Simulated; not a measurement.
# Sr4H8, PBE: a self-consistent calculation at fixed positions

Program: an electronic-structure code (development build), plane waves with its own PAW datasets. The cell is strained, with displaced atoms. It was generated, and needn't be a real material.

## Input

Lengths are in Å, energies in eV and positions fractional. Keys for the starting density, mixing and convergence are left out.

```yaml
crystal:
  lattice:
    - [6.461041, -0.004049, -0.006794]
    - [-0.002455, 3.903753, 0.001553]
    - [-0.0078, 0.00294, 7.359619]
  atoms:
    - { symbol: Sr, position: [0.260233, 0.284243, 0.872575] }
    - { symbol: Sr, position: [0.262026, 0.766188, 0.386403] }
    - { symbol: Sr, position: [0.76513, 0.234053, 0.628973] }
    - { symbol: Sr, position: [0.742096, 0.739693, 0.102368] }
    - { symbol: H, position: [0.58955, 0.23571, 0.897224] }
    - { symbol: H, position: [0.856062, 0.723724, 0.422461] }
    - { symbol: H, position: [0.116596, 0.275383, 0.569482] }
    - { symbol: H, position: [0.363227, 0.755679, 0.080938] }
    - { symbol: H, position: [0.033151, 0.229946, 0.159093] }
    - { symbol: H, position: [0.440126, 0.776426, 0.682906] }
    - { symbol: H, position: [0.576655, 0.23408, 0.34639] }
    - { symbol: H, position: [0.954284, 0.745004, 0.839501] }
kpoints:
  mp_grid: { grid: [3, 5, 3], shift: [0.0, 0.5, 0.5] }
magnetization:
  spin_polarized: false
scf:
  occupations: { method: fermi_dirac }
  lower_state_search: "off"
hamiltonian:
  pseudopotentials: { kind: paw }
  xc: pbe
basis:
  ecutwfc: 420
```

## Result

- Free energy: -14309.7089 eV per cell, -1192.4757 eV per atom (its zero depends on the PAW datasets)
- Energy extrapolated to zero smearing: -14309.7089 eV per cell
- Valence electrons: 48
- k-points at the start of the run: 23
- Spin: not polarised

Electrons near each atom are the smooth valence density's integral over a sphere (radii in Å: Sr 1.40, H 0.66). The spheres may overlap, only waves up to 11 Å⁻¹ are summed, and the values aren't ionic charges.

| Atom | Electrons |
|---|---|
| Sr 1 | 8.06 |
| Sr 2 | 8.00 |
| Sr 3 | 8.05 |
| Sr 4 | 8.01 |
| H 5 | 0.69 |
| H 6 | 0.64 |
| H 7 | 0.67 |
| H 8 | 0.66 |
| H 9 | 0.61 |
| H 10 | 0.63 |
| H 11 | 0.62 |
| H 12 | 0.63 |

Long-wave Fourier components of the smooth valence density, as the integral over the cell of the density times exp(-iG·r), in electrons:

| h k l | d, Å | Re | Im |
|---|---|---|---|
| 0 0 1 | 7.360 | 0.40 | 1.75 |
| 1 0 0 | 6.461 | -0.76 | 0.07 |
| 1 0 -1 | 4.861 | -1.15 | 0.36 |
| 1 0 1 | 4.850 | -1.40 | 1.16 |
| 0 1 0 | 3.904 | -0.30 | 0.10 |
| 0 0 2 | 3.680 | 2.20 | 0.50 |
| 0 1 1 | 3.450 | 11.6 | -0.10 |
| 0 1 -1 | 3.447 | -14.8 | 1.11 |
| 1 -1 0 | 3.343 | -0.54 | 1.53 |
| 1 1 0 | 3.339 | -0.11 | -0.08 |
| 2 0 0 | 3.231 | -17.2 | 1.91 |
| 1 0 -2 | 3.200 | -16.4 | 1.77 |
| 1 0 2 | 3.195 | 16.8 | -0.93 |
| 1 -1 -1 | 3.046 | 13.7 | -0.30 |

This state isn't known to be the ground state.
